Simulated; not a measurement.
# Cr8, r2SCAN: a self-consistent calculation at fixed positions

Program: an electronic-structure code (development build), plane waves with its own PAW datasets. The cell is disordered. It was generated, and needn't be a real material.

## Input

Lengths are in Å, energies in eV and positions fractional. Keys for the starting density, mixing and convergence are left out.

```yaml
crystal:
  lattice:
    - [4.966184, -0.518021, -0.633202]
    - [0.84411, 3.841744, 0.28557]
    - [0.680488, 0.307278, 5.087932]
  atoms:
    - { symbol: Cr, position: [0.15208, 0.558817, 0.652179] }
    - { symbol: Cr, position: [0.560318, 0.218395, 0.724244] }
    - { symbol: Cr, position: [0.85194, 0.45192, 0.975927] }
    - { symbol: Cr, position: [0.504455, 0.250127, 0.271683] }
    - { symbol: Cr, position: [0.70097, 0.727382, 0.500156] }
    - { symbol: Cr, position: [0.432302, 0.716448, 0.936975] }
    - { symbol: Cr, position: [0.091545, 0.767267, 0.214879] }
    - { symbol: Cr, position: [0.951334, 0.229537, 0.407829] }
kpoints:
  mp_grid: { grid: [4, 5, 4], shift: [0.0, 0.5, 0.0] }
magnetization:
  spin_polarized: false
scf:
  occupations: { method: fermi_dirac }
  lower_state_search: "off"
hamiltonian:
  pseudopotentials: { kind: paw }
  xc: r2scan
basis:
  ecutwfc: 500
```

## Result

- Free energy: -27051.6124 eV per cell, -3381.4515 eV per atom (its zero depends on the PAW datasets)
- Energy extrapolated to zero smearing: -27051.4590 eV per cell
- Valence electrons: 112
- k-points at the start of the run: 42
- Spin: not polarised

Electrons near each atom are the smooth valence density's integral over a sphere (radii in Å: Cr 1.40). The spheres may overlap, only waves up to 11 Å⁻¹ are summed, and the values aren't ionic charges.

| Atom | Electrons |
|---|---|
| Cr 1 | 14.20 |
| Cr 2 | 14.23 |
| Cr 3 | 14.18 |
| Cr 4 | 13.92 |
| Cr 5 | 14.17 |
| Cr 6 | 14.27 |
| Cr 7 | 14.12 |
| Cr 8 | 14.36 |

Long-wave Fourier components of the smooth valence density, as its integral over the cell times exp(-iG·r), in electrons:

| h k l | d, Å | Re | Im |
|---|---|---|---|
| 0 0 1 | 5.077 | -7.01 | -2.06 |
| 1 0 0 | 5.006 | -2.10 | 8.18 |
| 0 1 0 | 3.873 | -19.8 | 0.59 |
| 1 0 -1 | 3.594 | -6.45 | 5.88 |
| 1 0 1 | 3.536 | -6.34 | -16.3 |
| 0 1 1 | 3.347 | -8.11 | -2.15 |
| 1 1 0 | 3.229 | 3.80 | 6.32 |
| 1 -1 0 | 2.921 | -19.1 | -5.90 |
| 1 1 1 | 2.889 | 8.75 | -17.4 |
| 0 1 -1 | 2.867 | -3.19 | 15.7 |
| 1 -1 -1 | 2.687 | -0.99 | -0.52 |
| 1 1 -1 | 2.586 | 9.04 | -3.82 |
| 0 0 2 | 2.538 | -0.79 | 4.25 |
| 2 0 0 | 2.503 | 17.8 | -7.33 |

This state isn't known to be the ground state.
